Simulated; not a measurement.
# Sb8Ti4, a composed functional +U: a self-consistent calculation at fixed positions

Program: an electronic-structure code (development build), plane waves with its own PAW datasets. The cell matches entry 8100156 of the Crystallography Open Database, at 1.016 times its volume per atom.

## Input

Lengths are in Å, energies in eV and positions fractional. Keys for the starting density, mixing and convergence are left out.

```yaml
crystal:
  lattice:
    - [0.0, 0.0, 5.83860298]
    - [6.68889082, 0.0, 0.0]
    - [0.0, 6.68889082, 0.0]
  atoms:
    - { symbol: Sb, position: [0.0, 0.15159, 0.65159], spin: 0.0 }
    - { symbol: Sb, position: [0.5, 0.65159, 0.15159], spin: 0.0 }
    - { symbol: Sb, position: [0.0, 0.34841, 0.15159], spin: 0.0 }
    - { symbol: Sb, position: [0.5, 0.84841, 0.65159], spin: 0.0 }
    - { symbol: Sb, position: [0.0, 0.84841, 0.34841], spin: 0.0 }
    - { symbol: Sb, position: [0.5, 0.34841, 0.84841], spin: 0.0 }
    - { symbol: Sb, position: [0.0, 0.65159, 0.84841], spin: 0.0 }
    - { symbol: Sb, position: [0.5, 0.15159, 0.34841], spin: 0.0 }
    - { symbol: Ti, position: [0.25, 0.0, 0.0], spin: 1.0 }
    - { symbol: Ti, position: [0.75, 0.5, 0.5], spin: 1.0 }
    - { symbol: Ti, position: [0.25, 0.5, 0.5], spin: 1.0 }
    - { symbol: Ti, position: [0.75, 0.0, 0.0], spin: 1.0 }
kpoints:
  mp_grid: { grid: [3, 3, 3], shift: [0.0, 0.5, 0.5] }
magnetization:
  spin_polarized: true
scf:
  occupations: { method: fermi_dirac }
hamiltonian:
  pseudopotentials: { kind: paw }
  xc:
    exchange: { pbe: { weight: 1.0, kappa: 0.991, mu: 0.278 } }
    correlation: lyp
  hubbard:
    projectors: all-electron-ortho-atomic
    sites: [{ species: Ti, l: d, u_eff: 3.76 }]
basis:
  ecutwfc: 420
```

## Result

- Free energy: -62345.6522 eV per cell, -5195.4710 eV per atom (its zero depends on the PAW datasets)
- Energy extrapolated to zero smearing: -62345.5879 eV per cell
- Valence electrons: 168
- k-points at the start of the run: 14 (the crystal's symmetry wasn't imposed)
- Spin: collinear
- Total spin moment of the cell: about 0.0 μB

Electrons near each atom are the smooth valence density's integral over a sphere (radii in Å: Sb 1.40, Ti 1.40). The spheres may overlap, only waves up to 11 Å⁻¹ are summed, and the values aren't ionic charges. The spin moments are the program's own, from other spheres that don't overlap.

| Atom | Electrons | Spin moment, μB |
|---|---|---|
| Sb 1 | 13.25 | 0.00 |
| Sb 2 | 13.25 | 0.00 |
| Sb 3 | 13.25 | 0.00 |
| Sb 4 | 13.25 | 0.00 |
| Sb 5 | 13.25 | 0.00 |
| Sb 6 | 13.25 | 0.00 |
| Sb 7 | 13.25 | 0.00 |
| Sb 8 | 13.25 | 0.00 |
| Ti 9 | 10.88 | -1.34 |
| Ti 10 | 10.88 | 1.34 |
| Ti 11 | 10.88 | -1.34 |
| Ti 12 | 10.88 | 1.34 |

Long-wave Fourier components of the smooth valence density, as its integral over the cell times exp(-iG·r), in electrons:

| h k l | d, Å | Re | Im |
|---|---|---|---|
| 0 1 1 | 4.730 | 6.54 | 0.00 |
| 0 1 -1 | 4.730 | 6.54 | 0.00 |
| 0 0 2 | 3.344 | 6.31 | 0.00 |
| 0 2 0 | 3.344 | 6.31 | 0.00 |
| 2 0 0 | 2.919 | 41.1 | 0.00 |
| 1 1 2 | 2.662 | -49.3 | 0.00 |
| 1 1 -2 | 2.662 | 49.3 | 0.00 |
| 1 2 1 | 2.662 | 49.3 | 0.00 |
| 1 2 -1 | 2.662 | -49.3 | 0.00 |
| 1 -2 1 | 2.662 | -49.3 | 0.00 |
| 1 -2 -1 | 2.662 | 49.3 | 0.00 |
| 1 -1 2 | 2.662 | 49.3 | 0.00 |
| 1 -1 -2 | 2.662 | -49.3 | 0.00 |
| 2 1 1 | 2.484 | -44.8 | 0.00 |

This state isn't known to be the ground state.
